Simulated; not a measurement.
# IrLiGa2Sr2RuO4, a composed functional: a self-consistent calculation at fixed positions

Program: an electronic-structure code (development build), plane waves with its own PAW datasets. The cell is a stack of two films. It was generated, and needn't be a real material.

## Input

Lengths are in Å, energies in eV and positions fractional. Keys for the starting density, mixing and convergence are left out.

```yaml
crystal:
  lattice:
    - [4.171098, -0.00546, 0.00055]
    - [-0.00546, 4.195457, 0.02782]
    - [0.001327, 0.067126, 9.988347]
  atoms:
    - { symbol: Ir, position: [0.104828, 0.711074, 0.254062] }
    - { symbol: Li, position: [0.568513, 0.233114, 0.245742] }
    - { symbol: Ga, position: [0.092918, 0.226882, 0.086148] }
    - { symbol: Ga, position: [0.561762, 0.719954, 0.076008] }
    - { symbol: Sr, position: [0.720709, 0.023788, 0.488168] }
    - { symbol: Sr, position: [0.217724, 0.508138, 0.723742] }
    - { symbol: Ru, position: [0.716973, 0.031083, 0.901117] }
    - { symbol: O, position: [0.229828, 0.01568, 0.912132] }
    - { symbol: O, position: [0.744178, 0.521565, 0.893649] }
    - { symbol: O, position: [0.719113, 0.015906, 0.707115] }
    - { symbol: O, position: [0.220506, 0.533921, 0.498411] }
kpoints:
  mp_grid: { grid: [4, 4, 2], shift: [0.0, 0.0, 0.0] }
magnetization:
  spin_polarized: false
scf:
  occupations: { method: fermi_dirac }
  lower_state_search: "off"
hamiltonian:
  pseudopotentials: { kind: paw }
  xc: { exchange: { rpbe: 0.57, rpw86: 0.43 }, correlation: lda }
basis:
  ecutwfc: 420
```

## Result

- Free energy: -35423.6108 eV per cell, -3220.3283 eV per atom (its zero depends on the PAW datasets)
- Energy extrapolated to zero smearing: -35423.5087 eV per cell
- Valence electrons: 106
- k-points at the start of the run: 20
- Spin: not polarised

Electrons near each atom are the smooth valence density's integral over a sphere (radii in Å: Ir 1.40, Li 1.40, Ga 1.40, Sr 1.40, Ru 1.40, O 0.95). The spheres may overlap, only waves up to 11 Å⁻¹ are summed, and the values aren't ionic charges.

| Atom | Electrons |
|---|---|
| Ir 1 | 15.83 |
| Li 2 | 2.85 |
| Ga 3 | 12.18 |
| Ga 4 | 12.32 |
| Sr 5 | 8.15 |
| Sr 6 | 8.11 |
| Ru 7 | 15.58 |
| O 8 | 5.73 |
| O 9 | 5.71 |
| O 10 | 5.73 |
| O 11 | 5.57 |

Long-wave Fourier components of the smooth valence density, as its integral over the cell times exp(-iG·r), in electrons:

| h k l | d, Å | Re | Im |
|---|---|---|---|
| 0 0 1 | 9.988 | 25.3 | -1.64 |
| 0 0 2 | 4.994 | 4.29 | 0.10 |
| 0 1 0 | 4.195 | 8.55 | 8.12 |
| 1 0 0 | 4.171 | 5.30 | 3.08 |
| 0 1 1 | 3.886 | 18.6 | 5.64 |
| 0 1 -1 | 3.849 | -2.44 | -9.43 |
| 1 0 1 | 3.849 | -16.2 | -2.05 |
| 1 0 -1 | 3.849 | 10.8 | 15.3 |
| 0 0 3 | 3.329 | -8.11 | 3.81 |
| 0 1 2 | 3.233 | 7.67 | 1.27 |
| 1 0 2 | 3.202 | -19.6 | 7.58 |
| 1 0 -2 | 3.201 | 2.24 | 9.36 |
| 0 1 -2 | 3.191 | 6.89 | -16.6 |
| 1 -1 0 | 2.962 | -5.39 | 24.1 |

This state isn't known to be the ground state.
